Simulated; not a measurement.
# Pb3YNi, PBE: a self-consistent calculation at fixed positions

Program: an electronic-structure code (development build), plane waves with its own PAW datasets. The cell is a crystal's, with a point defect. It was generated, and needn't be a real material.

## Input

Lengths are in Å, energies in eV and positions fractional. Keys for the starting density, mixing and convergence are left out.

```yaml
crystal:
  lattice:
    - [5.000137, -0.015401, -0.003807]
    - [-0.015401, 4.995828, -0.005996]
    - [-0.003807, -0.005996, 4.989787]
  atoms:
    - { symbol: Pb, position: [0.021443, 0.487247, 0.5192] }
    - { symbol: Pb, position: [0.529722, 0.986155, 0.497962] }
    - { symbol: Pb, position: [0.474423, 0.515891, 0.983192] }
    - { symbol: "Y", position: [0.994896, 0.02712, 0.983832] }
    - { symbol: Ni, position: [0.490149, 0.461267, 0.480443] }
kpoints:
  mp_grid: { grid: [4, 4, 4], shift: [0.5, 0.5, 0.5] }
magnetization:
  spin_polarized: false
scf:
  occupations: { method: fermi_dirac }
  lower_state_search: "off"
hamiltonian:
  pseudopotentials: { kind: paw }
  xc: pbe
basis:
  ecutwfc: 420
```

## Result

- Free energy: -45406.8225 eV per cell, -9081.3645 eV per atom (its zero depends on the PAW datasets)
- Energy extrapolated to zero smearing: -45406.7568 eV per cell
- Valence electrons: 71
- k-points at the start of the run: 32
- Spin: not polarised

Electrons near each atom are the smooth valence density's integral over a sphere (radii in Å: Pb 1.40, Y 1.40, Ni 1.38). The spheres may overlap, only waves up to 11 Å⁻¹ are summed, and the values aren't ionic charges.

| Atom | Electrons |
|---|---|
| Pb 1 | 12.20 |
| Pb 2 | 12.18 |
| Pb 3 | 12.19 |
| Y 4 | 8.75 |
| Ni 5 | 18.14 |

Long-wave Fourier components of the smooth valence density, as its integral over the cell times exp(-iG·r), in electrons:

| h k l | d, Å | Re | Im |
|---|---|---|---|
| 1 0 0 | 5.000 | -18.8 | -1.91 |
| 0 1 0 | 4.996 | -18.7 | -4.08 |
| 0 0 1 | 4.990 | -19.0 | 1.15 |
| 1 -1 0 | 3.545 | 11.9 | 5.08 |
| 0 1 -1 | 3.535 | 11.7 | 2.97 |
| 1 0 -1 | 3.535 | 11.8 | -3.42 |
| 1 0 1 | 3.529 | 12.2 | 1.94 |
| 0 1 1 | 3.526 | 11.1 | 3.58 |
| 1 1 0 | 3.523 | 11.3 | 5.44 |
| 1 -1 1 | 2.891 | 11.7 | 0.64 |
| 1 -1 -1 | 2.889 | 13.2 | 2.92 |
| 1 1 -1 | 2.882 | 13.0 | -4.30 |
| 1 1 1 | 2.874 | 13.9 | -6.45 |
| 2 0 0 | 2.500 | 33.5 | -0.07 |

This state isn't known to be the ground state.
